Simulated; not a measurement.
# Al4O4Cl3, r2SCAN: a self-consistent calculation at fixed positions

Program: an electronic-structure code (development build), plane waves with its own PAW datasets. The cell is a crystal's, with a point defect. It was generated, and needn't be a real material.

## Input

Lengths are in Å, energies in eV and positions fractional. Keys for the starting density, mixing and convergence are left out.

```yaml
crystal:
  lattice:
    - [3.693622, 3.490177, -0.113986]
    - [-3.756657, 3.553386, -0.104474]
    - [-0.010077, -0.232075, 7.494658]
  atoms:
    - { symbol: Al, position: [0.239114, 0.244354, 0.060146] }
    - { symbol: Al, position: [0.720384, 0.719259, 0.059538] }
    - { symbol: Al, position: [0.715376, 0.262764, 0.905338] }
    - { symbol: Al, position: [0.280235, 0.75355, 0.930894] }
    - { symbol: O, position: [0.02642, 0.023521, 0.917744] }
    - { symbol: O, position: [0.466684, 0.487994, 0.935935] }
    - { symbol: O, position: [0.495831, 0.012727, 0.072502] }
    - { symbol: O, position: [0.987319, 0.466069, 0.068556] }
    - { symbol: Cl, position: [0.027676, 0.985327, 0.292035] }
    - { symbol: Cl, position: [0.520294, 0.995861, 0.713842] }
    - { symbol: Cl, position: [0.994392, 0.475915, 0.697134] }
kpoints:
  mp_grid: { grid: [4, 4, 3], shift: [0.0, 0.5, 0.5] }
magnetization:
  spin_polarized: false
scf:
  occupations: { method: cold, width: 0.2885 }
  lower_state_search: "off"
hamiltonian:
  pseudopotentials: { kind: paw }
  xc: r2scan
basis:
  ecutwfc: 500
```

## Result

- Free energy: -7697.6029 eV per cell, -699.7821 eV per atom (its zero depends on the PAW datasets)
- Energy extrapolated to zero smearing: -7697.5973 eV per cell
- Valence electrons: 57
- k-points at the start of the run: 24
- Spin: not polarised

Electrons near each atom are the smooth valence density's integral over a sphere (radii in Å: Al 1.40, O 0.95, Cl 1.28). The spheres may overlap, only waves up to 11 Å⁻¹ are summed, and the values aren't ionic charges.

| Atom | Electrons |
|---|---|
| Al 1 | 3.77 |
| Al 2 | 2.68 |
| Al 3 | 3.19 |
| Al 4 | 3.28 |
| O 5 | 5.82 |
| O 6 | 6.00 |
| O 7 | 5.86 |
| O 8 | 5.84 |
| Cl 9 | 6.24 |
| Cl 10 | 6.37 |
| Cl 11 | 6.27 |

Long-wave Fourier components of the smooth valence density, as its integral over the cell times exp(-iG·r), in electrons:

| h k l | d, Å | Re | Im |
|---|---|---|---|
| 0 0 1 | 7.484 | 23.2 | 6.61 |
| 0 1 0 | 5.159 | 5.51 | -3.08 |
| 1 0 0 | 5.070 | 5.03 | -1.84 |
| 0 1 -1 | 4.336 | -2.35 | 1.96 |
| 1 0 -1 | 4.292 | -1.66 | 2.70 |
| 0 1 1 | 4.165 | -0.06 | -6.46 |
| 1 0 1 | 4.109 | -3.12 | -5.79 |
| 0 0 2 | 3.742 | 2.92 | -1.94 |
| 1 -1 0 | 3.725 | -4.48 | 0.65 |
| 1 1 0 | 3.516 | -4.38 | -2.55 |
| 1 -1 -1 | 3.339 | 3.31 | 4.62 |
| 1 -1 1 | 3.330 | -0.95 | -3.36 |
| 1 1 -1 | 3.261 | 1.19 | 1.15 |
| 1 1 1 | 3.109 | 0.32 | -3.35 |

This state isn't known to be the ground state.
